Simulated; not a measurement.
# Ge2Al2Sr3, r2SCAN: a self-consistent calculation at fixed positions

Program: an electronic-structure code (development build), plane waves with its own PAW datasets. The cell is a known structure type with other elements put in, at an estimated volume. It was generated, and needn't be a real material.

## Input

Lengths are in Å, energies in eV and positions fractional. Keys for the starting density, mixing and convergence are left out.

```yaml
crystal:
  lattice:
    - [0.0, 0.0, 4.857911]
    - [4.097761, 0.0, 0.0]
    - [2.048881, 9.560269, -2.428956]
  atoms:
    - { symbol: Ge, position: [0.361, 0.639, 0.722] }
    - { symbol: Ge, position: [0.639, 0.361, 0.278] }
    - { symbol: Al, position: [0.434, 0.066, 0.868] }
    - { symbol: Al, position: [0.566, 0.934, 0.132] }
    - { symbol: Sr, position: [0.0, 0.5, 0.0] }
    - { symbol: Sr, position: [0.185, 0.815, 0.37] }
    - { symbol: Sr, position: [0.815, 0.185, 0.63] }
kpoints:
  mp_grid: { grid: [4, 5, 2], shift: [0.0, 0.5, 0.0] }
magnetization:
  spin_polarized: false
scf:
  occupations: { method: fermi_dirac }
  lower_state_search: "off"
hamiltonian:
  pseudopotentials: { kind: paw }
  xc: r2scan
basis:
  ecutwfc: 500
```

## Result

- Free energy: -20356.1592 eV per cell, -2908.0227 eV per atom (its zero depends on the PAW datasets)
- Energy extrapolated to zero smearing: -20356.1290 eV per cell
- Valence electrons: 64
- k-points at the start of the run: 22
- Spin: not polarised

Electrons near each atom are the smooth valence density's integral over a sphere (radii in Å: Ge 1.40, Al 1.40, Sr 1.40). The spheres may overlap, only waves up to 11 Å⁻¹ are summed, and the values aren't ionic charges.

| Atom | Electrons |
|---|---|
| Ge 1 | 13.10 |
| Ge 2 | 13.10 |
| Al 3 | 2.22 |
| Al 4 | 2.22 |
| Sr 5 | 8.07 |
| Sr 6 | 8.03 |
| Sr 7 | 8.03 |

Long-wave Fourier components of the smooth valence density, as its integral over the cell times exp(-iG·r), in electrons:

| h k l | d, Å | Re | Im |
|---|---|---|---|
| 0 0 1 | 9.560 | -4.47 | 0.00 |
| 0 0 2 | 4.780 | -16.8 | 0.00 |
| 1 0 0 | 4.708 | -5.85 | 0.00 |
| 1 0 -1 | 4.708 | -5.85 | 0.00 |
| 0 1 0 | 4.007 | -13.4 | 0.00 |
| 0 1 1 | 4.007 | -13.4 | 0.00 |
| 1 0 1 | 3.864 | 13.3 | 0.00 |
| 1 0 -2 | 3.864 | 13.3 | 0.00 |
| 0 1 2 | 3.447 | 3.58 | 0.00 |
| 0 1 -1 | 3.447 | 3.59 | 0.00 |
| 0 0 3 | 3.187 | 22.0 | 0.00 |
| 1 1 0 | 3.132 | 23.7 | 0.00 |
| 1 -1 -1 | 3.132 | 23.7 | 0.00 |
| 1 0 2 | 3.005 | 19.9 | 0.00 |

This state isn't known to be the ground state.
